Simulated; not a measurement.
# HfPt3, a composed functional: a self-consistent calculation at fixed positions

Program: an electronic-structure code (development build), plane waves with its own PAW datasets. The cell is a known structure type with other elements put in, at an estimated volume. It was generated, and needn't be a real material.

## Input

Lengths are in Å, energies in eV and positions fractional. Keys for the starting density, mixing and convergence are left out.

```yaml
crystal:
  lattice:
    - [4.002388, 0.0, 0.0]
    - [0.0, 4.002388, 0.0]
    - [0.0, 0.0, 4.002388]
  atoms:
    - { symbol: Hf, position: [0.0, 0.0, 0.0] }
    - { symbol: Pt, position: [0.0, 0.5, 0.5] }
    - { symbol: Pt, position: [0.5, 0.0, 0.5] }
    - { symbol: Pt, position: [0.5, 0.5, 0.0] }
kpoints:
  mp_grid: { grid: [5, 5, 5], shift: [0.0, 0.0, 0.0] }
magnetization:
  spin_polarized: false
scf:
  occupations: { method: cold, width: 0.0853 }
  lower_state_search: "off"
hamiltonian:
  pseudopotentials: { kind: paw }
  xc: { exchange: { rpbe: 0.19, rpw86: 0.81 }, correlation: pbe }
basis:
  ecutwfc: 420
```

## Result

- Free energy: -53552.2901 eV per cell, -13388.0725 eV per atom (its zero depends on the PAW datasets)
- Energy extrapolated to zero smearing: -53552.2896 eV per cell
- Valence electrons: 80
- k-points at the start of the run: 10
- Spin: not polarised

Electrons near each atom are the smooth valence density's integral over a sphere (radii in Å: Hf 1.40, Pt 1.40). The spheres may overlap, only waves up to 11 Å⁻¹ are summed, and the values aren't ionic charges.

| Atom | Electrons |
|---|---|
| Hf 1 | 24.09 |
| Pt 2 | 17.15 |
| Pt 3 | 17.15 |
| Pt 4 | 17.15 |

Long-wave Fourier components of the smooth valence density, as its integral over the cell times exp(-iG·r), in electrons:

| h k l | d, Å | Re | Im |
|---|---|---|---|
| 0 0 1 | 4.002 | 6.86 | 0.00 |
| 0 1 0 | 4.002 | 6.86 | 0.00 |
| 1 0 0 | 4.002 | 6.86 | 0.00 |
| 0 1 1 | 2.830 | 6.40 | 0.00 |
| 0 1 -1 | 2.830 | 6.40 | 0.00 |
| 1 0 1 | 2.830 | 6.40 | 0.00 |
| 1 0 -1 | 2.830 | 6.40 | 0.00 |
| 1 1 0 | 2.830 | 6.40 | 0.00 |
| 1 -1 0 | 2.830 | 6.40 | 0.00 |
| 1 1 1 | 2.311 | 38.0 | 0.00 |
| 1 1 -1 | 2.311 | 38.0 | 0.00 |
| 1 -1 1 | 2.311 | 38.0 | 0.00 |
| 1 -1 -1 | 2.311 | 38.0 | 0.00 |
| 0 0 2 | 2.001 | 31.2 | 0.00 |

This state isn't known to be the ground state.
